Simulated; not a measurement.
# RbCd4As3, PBE: a self-consistent calculation at fixed positions

Program: an electronic-structure code (development build), plane waves with its own PAW datasets. The cell is strained, with displaced atoms. It was generated, and needn't be a real material.

## Input

Lengths are in Å, energies in eV and positions fractional. Keys for the starting density, mixing and convergence are left out.

```yaml
crystal:
  lattice:
    - [4.580032, 0.073833, 0.002115]
    - [-2.226075, 3.931958, -0.065223]
    - [-2.262882, 1.082147, 12.230672]
  atoms:
    - { symbol: Rb, position: [0.495035, 0.532811, 0.493612] }
    - { symbol: Cd, position: [0.098258, 0.933957, 0.245042] }
    - { symbol: Cd, position: [0.885665, 0.082376, 0.759952] }
    - { symbol: Cd, position: [0.350946, 0.76457, 0.919765] }
    - { symbol: Cd, position: [0.71578, 0.236898, 0.076674] }
    - { symbol: As, position: [0.233569, 0.760013, 0.680459] }
    - { symbol: As, position: [0.70748, 0.213081, 0.323125] }
    - { symbol: As, position: [0.029945, 0.931653, 0.013009] }
kpoints:
  mp_grid: { grid: [5, 5, 2], shift: [0.5, 0.5, 0.5] }
magnetization:
  spin_polarized: false
scf:
  occupations: { method: fermi_dirac }
  lower_state_search: "off"
hamiltonian:
  pseudopotentials: { kind: paw }
  xc: pbe
basis:
  ecutwfc: 420
```

## Result

- Free energy: -50854.1532 eV per cell, -6356.7691 eV per atom (its zero depends on the PAW datasets)
- Energy extrapolated to zero smearing: -50854.1205 eV per cell
- Valence electrons: 134
- k-points at the start of the run: 25
- Spin: not polarised

Electrons near each atom are the smooth valence density's integral over a sphere (radii in Å: Rb 1.40, Cd 1.40, As 1.40). The spheres may overlap, only waves up to 11 Å⁻¹ are summed, and the values aren't ionic charges.

| Atom | Electrons |
|---|---|
| Rb 1 | 7.49 |
| Cd 2 | 18.71 |
| Cd 3 | 18.66 |
| Cd 4 | 18.76 |
| Cd 5 | 18.72 |
| As 6 | 13.90 |
| As 7 | 13.95 |
| As 8 | 14.13 |

Long-wave Fourier components of the smooth valence density, as its integral over the cell times exp(-iG·r), in electrons:

| h k l | d, Å | Re | Im |
|---|---|---|---|
| 0 0 1 | 12.248 | 29.4 | -1.04 |
| 0 0 2 | 6.124 | -12.5 | 0.34 |
| 0 0 3 | 4.083 | 27.7 | -4.07 |
| 1 0 0 | 3.991 | 16.0 | 1.24 |
| 0 1 0 | 3.957 | 39.3 | 4.87 |
| 1 0 -1 | 3.941 | -6.47 | 1.51 |
| 1 -1 -1 | 3.882 | 21.3 | 1.72 |
| 0 1 1 | 3.850 | -2.93 | 0.35 |
| 1 -1 0 | 3.839 | -23.8 | -0.52 |
| 0 1 -1 | 3.685 | 37.9 | 6.27 |
| 1 0 1 | 3.664 | 21.4 | 0.00 |
| 1 -1 -2 | 3.576 | 13.0 | -1.92 |
| 1 0 -2 | 3.551 | -25.7 | 8.75 |
| 1 -1 1 | 3.478 | -39.9 | -4.16 |

This state isn't known to be the ground state.
